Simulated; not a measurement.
# Sn8Mo4, RPBE: a self-consistent calculation at fixed positions

Program: an electronic-structure code (development build), plane waves with its own PAW datasets. The cell is a known structure type with other elements put in, at an estimated volume. It was generated, and needn't be a real material.

## Input

Lengths are in Å, energies in eV and positions fractional. Keys for the starting density, mixing and convergence are left out.

```yaml
crystal:
  lattice:
    - [6.907099, 0.0, 0.0]
    - [0.0, 3.757906, 0.0]
    - [0.0, 0.0, 9.345219]
  atoms:
    - { symbol: Sn, position: [0.865, 0.25, 0.0407] }
    - { symbol: Sn, position: [0.635, 0.75, 0.5407] }
    - { symbol: Sn, position: [0.365, 0.25, 0.4593] }
    - { symbol: Sn, position: [0.135, 0.75, 0.9593] }
    - { symbol: Mo, position: [0.2498, 0.25, 0.1716] }
    - { symbol: Mo, position: [0.2502, 0.75, 0.6716] }
    - { symbol: Mo, position: [0.7498, 0.25, 0.3284] }
    - { symbol: Mo, position: [0.7502, 0.75, 0.8284] }
    - { symbol: Sn, position: [0.9369, 0.25, 0.6319] }
    - { symbol: Sn, position: [0.5631, 0.75, 0.1319] }
    - { symbol: Sn, position: [0.4369, 0.25, 0.8681] }
    - { symbol: Sn, position: [0.0631, 0.75, 0.3681] }
kpoints:
  mp_grid: { grid: [3, 5, 2], shift: [0.5, 0.0, 0.5] }
magnetization:
  spin_polarized: false
scf:
  occupations: { method: fermi_dirac, width: 0.0331 }
  lower_state_search: "off"
hamiltonian:
  pseudopotentials: { kind: paw }
  xc: rpbe
basis:
  ecutwfc: 420
```

## Result

- Free energy: -68111.8584 eV per cell, -5675.9882 eV per atom (its zero depends on the PAW datasets)
- Energy extrapolated to zero smearing: -68111.8528 eV per cell
- Valence electrons: 168
- k-points at the start of the run: 6
- Spin: not polarised

Electrons near each atom are the smooth valence density's integral over a sphere (radii in Å: Sn 1.40, Mo 1.40). The spheres may overlap, only waves up to 11 Å⁻¹ are summed, and the values aren't ionic charges.

| Atom | Electrons |
|---|---|
| Sn 1 | 12.53 |
| Sn 2 | 12.53 |
| Sn 3 | 12.53 |
| Sn 4 | 12.53 |
| Mo 5 | 12.58 |
| Mo 6 | 12.58 |
| Mo 7 | 12.58 |
| Mo 8 | 12.58 |
| Sn 9 | 12.36 |
| Sn 10 | 12.36 |
| Sn 11 | 12.36 |
| Sn 12 | 12.36 |

Long-wave Fourier components of the smooth valence density, as the integral over the cell of the density times exp(-iG·r), in electrons:

| h k l | d, Å | Re | Im |
|---|---|---|---|
| 1 0 1 | 5.555 | 0.77 | 0.00 |
| 1 0 -1 | 5.555 | 0.77 | 0.00 |
| 0 0 2 | 4.673 | 10.3 | 0.00 |
| 1 0 2 | 3.870 | -2.63 | 0.00 |
| 1 0 -2 | 3.870 | 2.63 | 0.00 |
| 0 1 1 | 3.487 | -13.6 | 0.00 |
| 0 1 -1 | 3.487 | 13.6 | 0.00 |
| 2 0 0 | 3.454 | -14.3 | 0.00 |
| 2 0 1 | 3.239 | -9.59 | 0.00 |
| 2 0 -1 | 3.239 | 9.59 | 0.00 |
| 1 1 1 | 3.112 | 0.45 | 0.00 |
| 1 1 -1 | 3.112 | 0.45 | 0.00 |
| 1 -1 1 | 3.112 | -0.45 | 0.00 |
| 1 -1 -1 | 3.112 | -0.45 | 0.00 |

This state isn't known to be the ground state.
